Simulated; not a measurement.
# ScSb, r2SCAN: a self-consistent calculation at fixed positions

Program: an electronic-structure code (development build), plane waves with its own PAW datasets. The cell matches entry 9008713 of the Crystallography Open Database, at 0.976 times its volume per atom.

## Input

Lengths are in Å, energies in eV and positions fractional. Keys for the starting density, mixing and convergence are left out.

```yaml
crystal:
  lattice:
    - [0.0, 2.90586396, 2.90586396]
    - [2.90586396, 0.0, 2.90586396]
    - [2.90586396, 2.90586396, 0.0]
  atoms:
    - { symbol: Sc, position: [0.0, 0.0, 0.0] }
    - { symbol: Sb, position: [0.5, 0.5, 0.5] }
kpoints:
  mp_grid: { grid: [5, 5, 5], shift: [0.0, 0.0, 0.0] }
magnetization:
  spin_polarized: false
scf:
  occupations: { method: fermi_dirac }
  lower_state_search: "off"
hamiltonian:
  pseudopotentials: { kind: paw }
  xc: r2scan
basis:
  ecutwfc: 500
```

## Result

- Free energy: -8641.9597 eV per cell, -4320.9799 eV per atom (its zero depends on the PAW datasets)
- Energy extrapolated to zero smearing: -8641.9533 eV per cell
- Valence electrons: 26
- k-points at the start of the run: 10
- Spin: not polarised

Electrons near each atom are the smooth valence density's integral over a sphere (radii in Å: Sc 1.40, Sb 1.40). The spheres may overlap, only waves up to 11 Å⁻¹ are summed, and the values aren't ionic charges.

| Atom | Electrons |
|---|---|
| Sc 1 | 9.47 |
| Sb 2 | 13.38 |

Long-wave Fourier components of the smooth valence density, as its integral over the cell times exp(-iG·r), in electrons:

| h k l | d, Å | Re | Im |
|---|---|---|---|
| 0 1 0 | 3.355 | -2.93 | 0.00 |
| 1 0 0 | 3.355 | -2.93 | 0.00 |
| 0 0 1 | 3.355 | -2.93 | 0.00 |
| 1 1 1 | 3.355 | -2.93 | 0.00 |
| 0 1 1 | 2.906 | 14.8 | 0.00 |
| 1 0 1 | 2.906 | 14.8 | 0.00 |
| 1 1 0 | 2.906 | 14.8 | 0.00 |
| 1 -1 0 | 2.055 | 10.2 | 0.00 |
| 0 1 -1 | 2.055 | 10.2 | 0.00 |
| 1 0 -1 | 2.055 | 10.2 | 0.00 |
| 1 2 1 | 2.055 | 10.2 | 0.00 |
| 2 1 1 | 2.055 | 10.2 | 0.00 |
| 1 1 2 | 2.055 | 10.2 | 0.00 |
| 0 2 1 | 1.752 | -1.52 | 0.00 |

This state isn't known to be the ground state.
